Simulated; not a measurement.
# Fe2F6Cs2, PBE +U: a self-consistent calculation at fixed positions

Program: an electronic-structure code (development build), plane waves with its own PAW datasets. The cell is a known structure type with other elements put in, at an estimated volume. It was generated, and needn't be a real material.

## Input

Lengths are in Å, energies in eV and positions fractional. Keys for the starting density, mixing and convergence are left out.

```yaml
crystal:
  lattice:
    - [0.0, 4.302256, 4.302256]
    - [4.302256, 0.0, 4.302256]
    - [4.302256, 4.302256, 0.0]
  symmetry: { detect: false, time_reversal: true }
  atoms:
    - { symbol: Fe, position: [0.0, 0.0, 0.0], spin: 4.0 }
    - { symbol: Fe, position: [0.5, 0.5, 0.5], spin: -4.0 }
    - { symbol: F, position: [0.75, 0.25, 0.25] }
    - { symbol: F, position: [0.25, 0.75, 0.75] }
    - { symbol: F, position: [0.25, 0.75, 0.25] }
    - { symbol: F, position: [0.75, 0.25, 0.75] }
    - { symbol: F, position: [0.25, 0.25, 0.75] }
    - { symbol: F, position: [0.75, 0.75, 0.25] }
    - { symbol: Cs, position: [0.25, 0.25, 0.25] }
    - { symbol: Cs, position: [0.75, 0.75, 0.75] }
kpoints:
  mp_grid: { grid: [4, 4, 4], shift: [0.0, 0.0, 0.0] }
magnetization:
  spin_polarized: true
scf:
  occupations: { method: gaussian, width: 0.0158 }
hamiltonian:
  pseudopotentials: { kind: paw }
  xc: pbe
  hubbard:
    projectors: all-electron-ortho-atomic
    sites: [{ species: Fe, l: d, u_eff: 6.27 }]
basis:
  ecutwfc: 420
```

## Result

- Free energy: -25156.9238 eV per cell, -2515.6924 eV per atom (its zero depends on the PAW datasets)
- Energy extrapolated to zero smearing: -25156.9238 eV per cell
- Valence electrons: 92
- k-points at the start of the run: 36
- Spin: collinear
- Total spin moment of the cell: about 0.0 μB

Electrons near each atom are the smooth valence density's integral over a sphere (radii in Å: Fe 1.40, F 0.96, Cs 1.40). The spheres may overlap, only waves up to 11 Å⁻¹ are summed, and the values aren't ionic charges. The spin moments are the program's own, from other spheres that don't overlap.

| Atom | Electrons | Spin moment, μB |
|---|---|---|
| Fe 1 | 15.00 | 3.54 |
| Fe 2 | 15.00 | -3.54 |
| F 3 | 6.71 | 0.00 |
| F 4 | 6.71 | 0.00 |
| F 5 | 6.71 | 0.00 |
| F 6 | 6.71 | 0.00 |
| F 7 | 6.71 | 0.00 |
| F 8 | 6.71 | 0.00 |
| Cs 9 | 6.75 | 0.00 |
| Cs 10 | 6.75 | 0.00 |

Long-wave Fourier components of the smooth valence density, as its integral over the cell times exp(-iG·r), in electrons:

| h k l | d, Å | Re | Im |
|---|---|---|---|
| 1 0 0 | 4.968 | -0.03 | 0.00 |
| 1 1 1 | 4.968 | 0.03 | 0.00 |
| 0 1 1 | 4.302 | 28.5 | 0.00 |
| 1 0 1 | 4.302 | 28.5 | 0.00 |
| 1 1 0 | 4.302 | 28.5 | 0.00 |
| 1 2 1 | 3.042 | 17.6 | 0.00 |
| 2 1 1 | 3.042 | 17.7 | 0.00 |
| 0 1 -1 | 3.042 | 17.7 | 0.00 |
| 1 0 -1 | 3.042 | 17.8 | 0.00 |
| 1 1 2 | 3.042 | 17.8 | 0.00 |
| 1 -1 0 | 3.042 | 17.6 | 0.00 |
| 1 0 2 | 2.594 | 0.14 | 0.00 |
| 1 2 2 | 2.594 | 0.12 | 0.00 |
| 1 -1 1 | 2.594 | 0.04 | 0.00 |

This state isn't known to be the ground state.
